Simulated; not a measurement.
# Co5Gd, PBE: a self-consistent calculation at fixed positions

Program: an electronic-structure code (development build), plane waves with its own PAW datasets. The cell is a known structure type with other elements put in, at an estimated volume. It was generated, and needn't be a real material.

## Input

Lengths are in Å, energies in eV and positions fractional. Keys for the starting density, mixing and convergence are left out.

```yaml
crystal:
  lattice:
    - [4.95044133, 0.0, 0.0]
    - [-2.47522017, 4.28721129, 0.0]
    - [0.0, 0.0, 4.05072872]
  atoms:
    - { symbol: Co, position: [0.5, 0.0, 0.5], spin: 3.0 }
    - { symbol: Co, position: [0.5, 0.5, 0.5], spin: 3.0 }
    - { symbol: Co, position: [0.0, 0.5, 0.5], spin: 3.0 }
    - { symbol: Co, position: [0.3333, 0.6667, 0.0], spin: 3.0 }
    - { symbol: Co, position: [0.6666, 0.3333, 0.0], spin: 3.0 }
    - { symbol: Gd, position: [0.0, 0.0, 0.0], spin: 7.0 }
kpoints:
  mp_grid: { grid: [4, 4, 5], shift: [0.0, 0.0, 0.0] }
magnetization:
  spin_polarized: true
scf:
  occupations: { method: fermi_dirac }
hamiltonian:
  pseudopotentials: { kind: paw }
  xc: pbe
basis:
  ecutwfc: 420
```

## Result

- Free energy: -34963.7278 eV per cell, -5827.2880 eV per atom (its zero depends on the PAW datasets)
- Energy extrapolated to zero smearing: -34963.5848 eV per cell
- Valence electrons: 103
- k-points at the start of the run: 21
- Spin: collinear
- Total spin moment of the cell: about -0.2 μB

Electrons near each atom are the smooth valence density's integral over a sphere (radii in Å: Co 1.39, Gd 1.40). The spheres may overlap, only waves up to 11 Å⁻¹ are summed, and the values aren't ionic charges. The spin moments are the program's own, from other spheres that don't overlap.

| Atom | Electrons | Spin moment, μB |
|---|---|---|
| Co 1 | 16.88 | -1.63 |
| Co 2 | 16.88 | -1.63 |
| Co 3 | 16.88 | -1.63 |
| Co 4 | 16.84 | -1.56 |
| Co 5 | 16.84 | -1.56 |
| Gd 6 | 15.75 | 7.12 |

Long-wave Fourier components of the smooth valence density, as its integral over the cell times exp(-iG·r), in electrons:

| h k l | d, Å | Re | Im |
|---|---|---|---|
| 0 1 0 | 4.287 | -15.7 | 0.00 |
| 1 0 0 | 4.287 | -15.7 | 0.00 |
| 1 -1 0 | 4.287 | -15.7 | 0.00 |
| 0 0 1 | 4.051 | -1.30 | 0.00 |
| 0 1 1 | 2.944 | 10.2 | 0.00 |
| 0 1 -1 | 2.944 | 10.2 | 0.00 |
| 1 0 1 | 2.944 | 10.2 | 0.00 |
| 1 0 -1 | 2.944 | 10.2 | 0.00 |
| 1 -1 1 | 2.944 | 10.2 | 0.00 |
| 1 -1 -1 | 2.944 | 10.2 | 0.00 |
| 1 1 0 | 2.475 | 19.8 | 0.01 |
| 1 -2 0 | 2.475 | 19.8 | 0.01 |
| 2 -1 0 | 2.475 | 19.8 | 0.01 |
| 0 2 0 | 2.144 | 27.3 | 0.00 |

This state isn't known to be the ground state.
